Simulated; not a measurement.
# In8C3N4, PBE: a self-consistent calculation at fixed positions

Program: an electronic-structure code (development build), plane waves with its own PAW datasets. The cell is a known structure type with other elements put in, then strained and with its atoms displaced. It was generated, and needn't be a real material.

## Input

Lengths are in Å, energies in eV and positions fractional. Keys for the starting density, mixing and convergence are left out.

```yaml
crystal:
  lattice:
    - [3.687307, -0.014658, 0.0091]
    - [-1.856347, 3.165154, 0.006883]
    - [0.060495, -2.029725, 20.624882]
  atoms:
    - { symbol: In, position: [0.693097, 0.378476, 0.055534] }
    - { symbol: In, position: [0.22281, 0.426037, 0.678459] }
    - { symbol: C, position: [0.17611, 0.379881, 0.569762] }
    - { symbol: In, position: [0.932905, 0.875557, 0.809771] }
    - { symbol: In, position: [0.057881, 0.120844, 0.189645] }
    - { symbol: "N", position: [0.730064, 0.452331, 0.167219] }
    - { symbol: In, position: [0.891171, 0.714276, 0.55825] }
    - { symbol: C, position: [0.777319, 0.614272, 0.435374] }
    - { symbol: In, position: [0.305891, 0.622898, 0.944822] }
    - { symbol: "N", position: [0.266133, 0.543056, 0.838192] }
    - { symbol: In, position: [0.137056, 0.29208, 0.445944] }
    - { symbol: "N", position: [0.09953, 0.201219, 0.297651] }
    - { symbol: C, position: [0.015646, 0.020692, 0.002577] }
    - { symbol: "N", position: [0.899391, 0.804797, 0.707494] }
    - { symbol: In, position: [0.78705, 0.56137, 0.3244] }
kpoints:
  mp_grid: { grid: [6, 6, 1], shift: [0.0, 0.0, 0.0] }
magnetization:
  spin_polarized: false
scf:
  occupations: { method: fermi_dirac }
  lower_state_search: "off"
hamiltonian:
  pseudopotentials: { kind: paw }
  xc: pbe
basis:
  ecutwfc: 420
```

## Result

- Free energy: -47061.8592 eV per cell, -3137.4573 eV per atom (its zero depends on the PAW datasets)
- Energy extrapolated to zero smearing: -47061.8242 eV per cell
- Valence electrons: 136
- k-points at the start of the run: 20
- Spin: not polarised

Electrons near each atom are the smooth valence density's integral over a sphere (radii in Å: In 1.40, C 1.06, N 1.02). The spheres may overlap, only waves up to 11 Å⁻¹ are summed, and the values aren't ionic charges.

| Atom | Electrons |
|---|---|
| In 1 | 11.52 |
| In 2 | 11.68 |
| C 3 | 3.85 |
| In 4 | 11.70 |
| In 5 | 11.67 |
| N 6 | 4.78 |
| In 7 | 11.90 |
| C 8 | 3.82 |
| In 9 | 11.53 |
| N 10 | 4.79 |
| In 11 | 11.87 |
| N 12 | 4.80 |
| C 13 | 3.59 |
| N 14 | 4.84 |
| In 15 | 11.66 |

Long-wave Fourier components of the smooth valence density, as its integral over the cell times exp(-iG·r), in electrons:

| h k l | d, Å | Re | Im |
|---|---|---|---|
| 0 0 1 | 20.632 | -2.86 | 0.42 |
| 0 0 2 | 10.316 | 0.86 | -0.19 |
| 0 0 3 | 6.877 | 1.18 | -0.24 |
| 0 0 4 | 5.158 | 4.45 | -0.09 |
| 0 0 5 | 4.126 | 6.09 | 0.40 |
| 0 0 6 | 3.439 | 16.0 | -0.67 |
| 1 -1 0 | 3.191 | 29.4 | -0.07 |
| 1 -1 1 | 3.179 | -23.9 | 1.31 |
| 1 0 0 | 3.170 | 32.9 | -0.68 |
| 1 0 -1 | 3.154 | -26.3 | 0.15 |
| 0 1 -1 | 3.152 | 25.7 | -0.17 |
| 0 1 0 | 3.144 | -24.1 | -0.85 |
| 1 -1 -1 | 3.129 | 1.45 | -0.11 |
| 1 0 1 | 3.113 | 0.89 | 0.77 |

This state isn't known to be the ground state.
